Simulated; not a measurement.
# HgAs2Na4, PBE: a self-consistent calculation at fixed positions

Program: an electronic-structure code (development build), plane waves with its own PAW datasets. The cell is a known structure type with other elements put in, then strained and with its atoms displaced. It was generated, and needn't be a real material.

## Input

Lengths are in Å, energies in eV and positions fractional. Keys for the starting density, mixing and convergence are left out.

```yaml
crystal:
  lattice:
    - [2.652772, 4.356539, -0.106186]
    - [-2.465611, 4.248481, -0.126706]
    - [-2.495126, 1.16474, 8.387629]
  atoms:
    - { symbol: Hg, position: [0.98854, 0.024721, 0.994496] }
    - { symbol: As, position: [0.110734, 0.824359, 0.273099] }
    - { symbol: As, position: [0.909879, 0.170337, 0.724822] }
    - { symbol: Na, position: [0.424223, 0.213862, 0.16337] }
    - { symbol: Na, position: [0.602955, 0.796992, 0.828988] }
    - { symbol: Na, position: [0.209106, 0.602532, 0.62339] }
    - { symbol: Na, position: [0.762498, 0.428409, 0.362144] }
kpoints:
  mp_grid: { grid: [4, 4, 2], shift: [0.0, 0.0, 0.5] }
magnetization:
  spin_polarized: false
scf:
  occupations: { method: cold, width: 0.0181 }
  lower_state_search: "off"
hamiltonian:
  pseudopotentials: { kind: paw }
  xc: pbe
basis:
  ecutwfc: 420
```

## Result

- Free energy: -29473.5175 eV per cell, -4210.5025 eV per atom (its zero depends on the PAW datasets)
- Energy extrapolated to zero smearing: -29473.5175 eV per cell
- Valence electrons: 86
- k-points at the start of the run: 16
- Spin: not polarised

Electrons near each atom are the smooth valence density's integral over a sphere (radii in Å: Hg 1.40, As 1.40, Na 1.40). The spheres may overlap, only waves up to 11 Å⁻¹ are summed, and the values aren't ionic charges.

| Atom | Electrons |
|---|---|
| Hg 1 | 18.92 |
| As 2 | 14.19 |
| As 3 | 14.27 |
| Na 4 | 8.28 |
| Na 5 | 8.28 |
| Na 6 | 8.28 |
| Na 7 | 8.28 |

Long-wave Fourier components of the smooth valence density, as its integral over the cell times exp(-iG·r), in electrons:

| h k l | d, Å | Re | Im |
|---|---|---|---|
| 0 0 1 | 8.428 | 11.2 | 0.28 |
| 1 0 0 | 4.397 | 25.6 | 1.15 |
| 1 1 0 | 4.272 | 32.1 | -1.09 |
| 1 0 -1 | 4.249 | 15.0 | -0.83 |
| 0 1 1 | 4.228 | 27.4 | -1.47 |
| 0 0 2 | 4.214 | -16.6 | 0.31 |
| 0 1 0 | 4.126 | 17.6 | -1.08 |
| 1 1 1 | 4.003 | 11.8 | -1.85 |
| 1 1 -1 | 3.643 | -6.08 | 0.65 |
| 1 0 1 | 3.623 | -5.71 | 4.38 |
| 0 1 2 | 3.507 | -7.21 | -1.91 |
| 1 0 -2 | 3.386 | 18.8 | -0.01 |
| 0 1 -1 | 3.339 | 19.4 | -5.44 |
| 1 1 2 | 3.191 | 17.6 | 0.63 |

This state isn't known to be the ground state.
